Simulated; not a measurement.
# Fe4Sb4S4, r2SCAN +U: a self-consistent calculation at fixed positions

Program: an electronic-structure code (development build), plane waves with its own PAW datasets. The cell matches entry 1011042 of the Crystallography Open Database, at 1.003 times its volume per atom.

## Input

Lengths are in Å, energies in eV and positions fractional. Keys for the starting density, mixing and convergence are left out.

```yaml
crystal:
  lattice:
    - [6.02608933, 0.0, 0.0]
    - [0.0, 5.93599829, 0.0]
    - [2.27008391, 0.0, 5.58216074]
  atoms:
    - { symbol: Fe, position: [0.7, 0.015, 0.3] }
    - { symbol: Fe, position: [0.3, 0.515, 0.2] }
    - { symbol: Fe, position: [0.3, 0.985, 0.7] }
    - { symbol: Fe, position: [0.7, 0.485, 0.8] }
    - { symbol: Sb, position: [0.148, 0.13, 0.132] }
    - { symbol: Sb, position: [0.852, 0.63, 0.368] }
    - { symbol: Sb, position: [0.852, 0.87, 0.868] }
    - { symbol: Sb, position: [0.148, 0.37, 0.632] }
    - { symbol: S, position: [0.645, 0.144, 0.667] }
    - { symbol: S, position: [0.355, 0.644, 0.833] }
    - { symbol: S, position: [0.355, 0.856, 0.333] }
    - { symbol: S, position: [0.645, 0.356, 0.167] }
kpoints:
  mp_grid: { grid: [3, 3, 3], shift: [0.5, 0.5, 0.5] }
magnetization:
  spin_polarized: false
scf:
  occupations: { method: fermi_dirac, width: 0.0389 }
  lower_state_search: "off"
hamiltonian:
  pseudopotentials: { kind: paw }
  xc: r2scan
  hubbard:
    projectors: all-electron-ortho-atomic
    sites: [{ species: Fe, l: d, u_eff: 6.82 }]
basis:
  ecutwfc: 500
```

## Result

- Free energy: -47544.1239 eV per cell, -3962.0103 eV per atom (its zero depends on the PAW datasets)
- Energy extrapolated to zero smearing: -47544.1101 eV per cell
- Valence electrons: 148
- k-points at the start of the run: 10
- Spin: not polarised

Electrons near each atom are the smooth valence density's integral over a sphere (radii in Å: Fe 1.40, Sb 1.40, S 1.32). The spheres may overlap, only waves up to 11 Å⁻¹ are summed, and the values aren't ionic charges.

| Atom | Electrons |
|---|---|
| Fe 1 | 16.30 |
| Fe 2 | 16.30 |
| Fe 3 | 16.30 |
| Fe 4 | 16.30 |
| Sb 5 | 13.22 |
| Sb 6 | 13.22 |
| Sb 7 | 13.22 |
| Sb 8 | 13.22 |
| S 9 | 5.60 |
| S 10 | 5.60 |
| S 11 | 5.60 |
| S 12 | 5.60 |

Eigenvalues of the Hubbard occupation matrices (for one spin):

- Fe 1 3d: 0.28 0.35 0.93 0.96 0.96
- Fe 2 3d: 0.28 0.35 0.93 0.96 0.96
- Fe 3 3d: 0.28 0.35 0.93 0.96 0.96
- Fe 4 3d: 0.28 0.35 0.93 0.96 0.96

Long-wave Fourier components of the smooth valence density, as its integral over the cell times exp(-iG·r), in electrons:

| h k l | d, Å | Re | Im |
|---|---|---|---|
| 1 0 0 | 5.582 | 0.63 | 0.00 |
| 0 1 1 | 4.066 | -0.73 | 0.00 |
| 0 1 -1 | 4.066 | -0.73 | 0.00 |
| 1 1 0 | 4.066 | -11.4 | 0.00 |
| 1 -1 0 | 4.066 | 11.4 | 0.00 |
| 1 1 1 | 3.824 | 42.8 | 0.00 |
| 1 -1 1 | 3.824 | 42.8 | 0.00 |
| 1 0 2 | 2.987 | -34.0 | 0.00 |
| 0 2 0 | 2.968 | 40.4 | 0.00 |
| 1 1 -1 | 2.927 | -6.93 | 0.00 |
| 1 -1 -1 | 2.927 | -6.93 | 0.00 |
| 0 0 2 | 2.791 | -43.4 | 0.00 |
| 2 0 0 | 2.791 | -47.5 | 0.00 |
| 1 1 2 | 2.668 | -15.2 | 0.00 |

This state isn't known to be the ground state.
